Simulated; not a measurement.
# SrFeO2, a composed functional: a self-consistent calculation at fixed positions

Program: an electronic-structure code (development build), plane waves with its own PAW datasets. The cell matches entry 4124111 of the Crystallography Open Database, at 1.025 times its volume per atom.

## Input

Lengths are in Å, energies in eV and positions fractional. Keys for the starting density, mixing and convergence are left out.

```yaml
crystal:
  lattice:
    - [4.024455, 0.0, 0.0]
    - [0.0, 4.024455, 0.0]
    - [0.0, 0.0, 3.503876]
  atoms:
    - { symbol: Sr, position: [0.5, 0.5, 0.5] }
    - { symbol: Fe, position: [0.0, 0.0, 0.0], spin: 4.0 }
    - { symbol: O, position: [0.5, 0.0, 0.0] }
    - { symbol: O, position: [0.0, 0.5, 0.0] }
kpoints:
  mp_grid: { grid: [3, 3, 3], shift: [0, 0, 0] }
magnetization:
  spin_polarized: true
scf:
  occupations: { method: gaussian, width: 0.0491 }
hamiltonian:
  pseudopotentials: { kind: paw }
  xc: { preset: r2scan0, exx: 0.253 }
basis:
  ecutwfc: 500
```

## Result

The hybrid ran on the mesh above. Its free energy and density were then corrected to a 5×5×5 mesh, by adding the change that an r2SCAN run showed between the two meshes.

- Free energy: -9179.3218 eV per cell, -2294.8305 eV per atom (its zero depends on the PAW datasets)
- Valence electrons: 38
- k-points at the start of the run: 6
- Spin: collinear
- Total spin moment of the cell: about 3.9 μB

Electrons near each atom are the smooth valence density's integral over a sphere (radii in Å: Sr 1.40, Fe 1.40, O 0.95). The spheres may overlap, only waves up to 11 Å⁻¹ are summed, and the values aren't ionic charges. The spin moments are the program's own, from other spheres that don't overlap.

| Atom | Electrons | Spin moment, μB |
|---|---|---|
| Sr 1 | 8.07 | -0.01 |
| Fe 2 | 15.57 | 3.55 |
| O 3 | 5.75 | 0.14 |
| O 4 | 5.75 | 0.14 |

Long-wave Fourier components of the smooth valence density, as its integral over the cell times exp(-iG·r), in electrons:

| h k l | d, Å | Re | Im |
|---|---|---|---|
| 0 1 0 | 4.024 | 6.63 | 0.00 |
| 1 0 0 | 4.024 | 6.63 | 0.00 |
| 0 0 1 | 3.504 | 16.7 | 0.00 |
| 1 1 0 | 2.846 | 6.48 | 0.00 |
| 1 -1 0 | 2.846 | 6.48 | 0.00 |
| 0 1 1 | 2.643 | 14.3 | 0.00 |
| 0 1 -1 | 2.643 | 14.3 | 0.00 |
| 1 0 1 | 2.643 | 14.3 | 0.00 |
| 1 0 -1 | 2.643 | 14.3 | 0.00 |
| 1 1 1 | 2.209 | -0.65 | 0.00 |
| 1 1 -1 | 2.209 | -0.65 | 0.00 |
| 1 -1 1 | 2.209 | -0.65 | 0.00 |
| 1 -1 -1 | 2.209 | -0.65 | 0.00 |
| 0 2 0 | 2.012 | 17.1 | 0.00 |

This state isn't known to be the ground state. A hybrid can settle in a wrong state on a partly filled d or f shell, so these values are doubtful.
